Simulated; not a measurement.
# Ce2Zn10, PBE +U: a self-consistent calculation at fixed positions

Program: an electronic-structure code (development build), plane waves with its own PAW datasets. The cell matches entry 1524410 of the Crystallography Open Database, at 0.972 times its volume per atom.

## Input

Lengths are in Å, energies in eV and positions fractional. Keys for the starting density, mixing and convergence are left out.

```yaml
crystal:
  lattice:
    - [2.68899038, 4.65747, 0.0]
    - [-2.68899038, 4.65747, 4.23899773]
    - [5.37798076, 0.0, 4.23899773]
  atoms:
    - { symbol: Ce, position: [0.0, 0.0, 0.0], spin: 1.0 }
    - { symbol: Ce, position: [0.5, 0.5, 0.5], spin: 1.0 }
    - { symbol: Zn, position: [0.0, 0.6667, 0.3333], spin: 0.0 }
    - { symbol: Zn, position: [0.5, 0.1667, 0.8333], spin: 0.0 }
    - { symbol: Zn, position: [0.49995, 0.83335, 0.16665], spin: 0.0 }
    - { symbol: Zn, position: [0.99995, 0.33335, 0.66665], spin: 0.0 }
    - { symbol: Zn, position: [0.0, 0.0, 0.5], spin: 0.0 }
    - { symbol: Zn, position: [0.5, 0.5, 0.0], spin: 0.0 }
    - { symbol: Zn, position: [0.25, 0.25, 0.25], spin: 0.0 }
    - { symbol: Zn, position: [0.75, 0.75, 0.75], spin: 0.0 }
    - { symbol: Zn, position: [0.0, 0.5, 0.0], spin: 0.0 }
    - { symbol: Zn, position: [0.5, 0.0, 0.5], spin: 0.0 }
kpoints:
  mp_grid: { grid: [4, 3, 3], shift: [0.0, 0.0, 0.0] }
magnetization:
  spin_polarized: true
scf:
  occupations: { method: fermi_dirac }
hamiltonian:
  pseudopotentials: { kind: paw }
  xc: pbe
  hubbard:
    projectors: all-electron-ortho-atomic
    sites: [{ species: Ce, l: f, u_eff: 2.51 }]
basis:
  ecutwfc: 420
```

## Result

- Free energy: -46343.9132 eV per cell, -3861.9928 eV per atom (its zero depends on the PAW datasets)
- Energy extrapolated to zero smearing: -46343.8401 eV per cell
- Valence electrons: 144
- k-points at the start of the run: 19 (the crystal's symmetry wasn't imposed)
- Spin: collinear
- Total spin moment of the cell: about 2.1 μB

Electrons near each atom are the smooth valence density's integral over a sphere (radii in Å: Ce 1.40, Zn 1.40). The spheres may overlap, only waves up to 11 Å⁻¹ are summed, and the values aren't ionic charges. The spin moments are the program's own, from other spheres that don't overlap.

| Atom | Electrons | Spin moment, μB |
|---|---|---|
| Ce 1 | 9.24 | 0.99 |
| Ce 2 | 9.24 | 0.99 |
| Zn 3 | 11.41 | 0.00 |
| Zn 4 | 11.41 | 0.00 |
| Zn 5 | 11.41 | 0.00 |
| Zn 6 | 11.41 | 0.00 |
| Zn 7 | 11.41 | 0.00 |
| Zn 8 | 11.41 | 0.00 |
| Zn 9 | 11.41 | 0.00 |
| Zn 10 | 11.41 | 0.00 |
| Zn 11 | 11.41 | 0.00 |
| Zn 12 | 11.41 | 0.00 |

Long-wave Fourier components of the smooth valence density, as its integral over the cell times exp(-iG·r), in electrons:

| h k l | d, Å | Re | Im |
|---|---|---|---|
| 1 1 0 | 4.657 | -25.1 | 0.00 |
| 0 1 -1 | 4.657 | -25.1 | 0.01 |
| 1 0 1 | 4.657 | -25.1 | -0.01 |
| 0 1 1 | 4.239 | -5.59 | 0.00 |
| 1 0 -1 | 3.135 | 9.72 | 0.00 |
| 1 2 1 | 3.135 | 9.72 | 0.00 |
| 0 0 2 | 3.135 | 9.70 | -0.01 |
| 0 2 0 | 3.135 | 9.70 | 0.01 |
| 1 1 2 | 3.135 | 9.72 | -0.01 |
| 1 -1 0 | 3.135 | 9.71 | -0.01 |
| 2 1 1 | 2.689 | 23.1 | 0.01 |
| 1 2 -1 | 2.689 | 23.1 | -0.01 |
| 1 -1 2 | 2.689 | 23.1 | 0.02 |
| 2 2 0 | 2.329 | 33.8 | 0.00 |

This state isn't known to be the ground state. An open f shell has many self-consistent states, and a run often ends in a higher one.
